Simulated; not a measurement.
# Na2S4Sb2, r2SCAN0: a self-consistent calculation at fixed positions

Program: an electronic-structure code (development build), plane waves with its own PAW datasets. The cell is strained, with displaced atoms. It was generated, and needn't be a real material.

## Input

Lengths are in Å, energies in eV and positions fractional. Keys for the starting density, mixing and convergence are left out.

```yaml
crystal:
  lattice:
    - [5.53478, 0.05413, 0.008202]
    - [0.04734, 5.680286, 0.004707]
    - [-2.600789, -2.678797, 5.523121]
  atoms:
    - { symbol: Na, position: [0.353311, 0.597446, 0.759169] }
    - { symbol: Na, position: [0.63369, 0.396531, 0.241327] }
    - { symbol: S, position: [0.289729, 0.097591, 0.719205] }
    - { symbol: S, position: [0.74084, 0.85373, 0.290201] }
    - { symbol: Sb, position: [0.101276, 0.869181, 0.206217] }
    - { symbol: Sb, position: [0.915874, 0.1443, 0.759832] }
    - { symbol: S, position: [0.112977, 0.331758, 0.2309] }
    - { symbol: S, position: [0.899991, 0.73198, 0.77451] }
kpoints:
  mp_grid: { grid: [2, 2, 2], shift: [0, 0, 0] }
magnetization:
  spin_polarized: false
scf:
  occupations: { method: fermi_dirac }
hamiltonian:
  pseudopotentials: { kind: paw }
  xc: r2scan0
basis:
  ecutwfc: 500
```

## Result

The hybrid ran on the mesh above. Its free energy and density were then corrected to a 4×4×3 mesh, by adding the change that an r2SCAN run showed between the two meshes.

- Free energy: -19601.8144 eV per cell, -2450.2268 eV per atom (its zero depends on the PAW datasets)
- Valence electrons: 72
- k-points at the start of the run: 8
- Spin: not polarised

Electrons near each atom are the smooth valence density's integral over a sphere (radii in Å: Na 1.40, S 1.32, Sb 1.40). The spheres may overlap, only waves up to 11 Å⁻¹ are summed, and the values aren't ionic charges.

| Atom | Electrons |
|---|---|
| Na 1 | 8.31 |
| Na 2 | 8.35 |
| S 3 | 5.59 |
| S 4 | 5.54 |
| Sb 5 | 13.16 |
| Sb 6 | 13.29 |
| S 7 | 5.39 |
| S 8 | 5.53 |

Long-wave Fourier components of the smooth valence density, as the integral over the cell of the density times exp(-iG·r), in electrons:

| h k l | d, Å | Re | Im |
|---|---|---|---|
| 0 0 1 | 5.529 | 4.18 | 0.45 |
| 0 1 0 | 5.122 | 6.70 | 0.62 |
| 1 0 0 | 5.018 | 15.6 | -1.68 |
| 0 1 -1 | 4.980 | -6.05 | -0.47 |
| 1 0 -1 | 4.878 | 1.43 | -2.66 |
| 1 1 -1 | 3.995 | 2.15 | -0.33 |
| 1 -1 0 | 3.928 | 10.2 | -0.72 |
| 1 1 0 | 3.318 | 21.7 | -0.05 |
| 1 -1 1 | 3.204 | -21.6 | -2.20 |
| 1 -1 -1 | 3.200 | 21.5 | -1.58 |
| 1 1 -2 | 3.164 | -19.0 | 4.37 |
| 0 1 1 | 3.141 | 4.64 | 2.43 |
| 1 0 1 | 3.119 | 5.26 | -0.47 |
| 0 1 -2 | 3.044 | -2.07 | 3.21 |

This state isn't known to be the ground state.
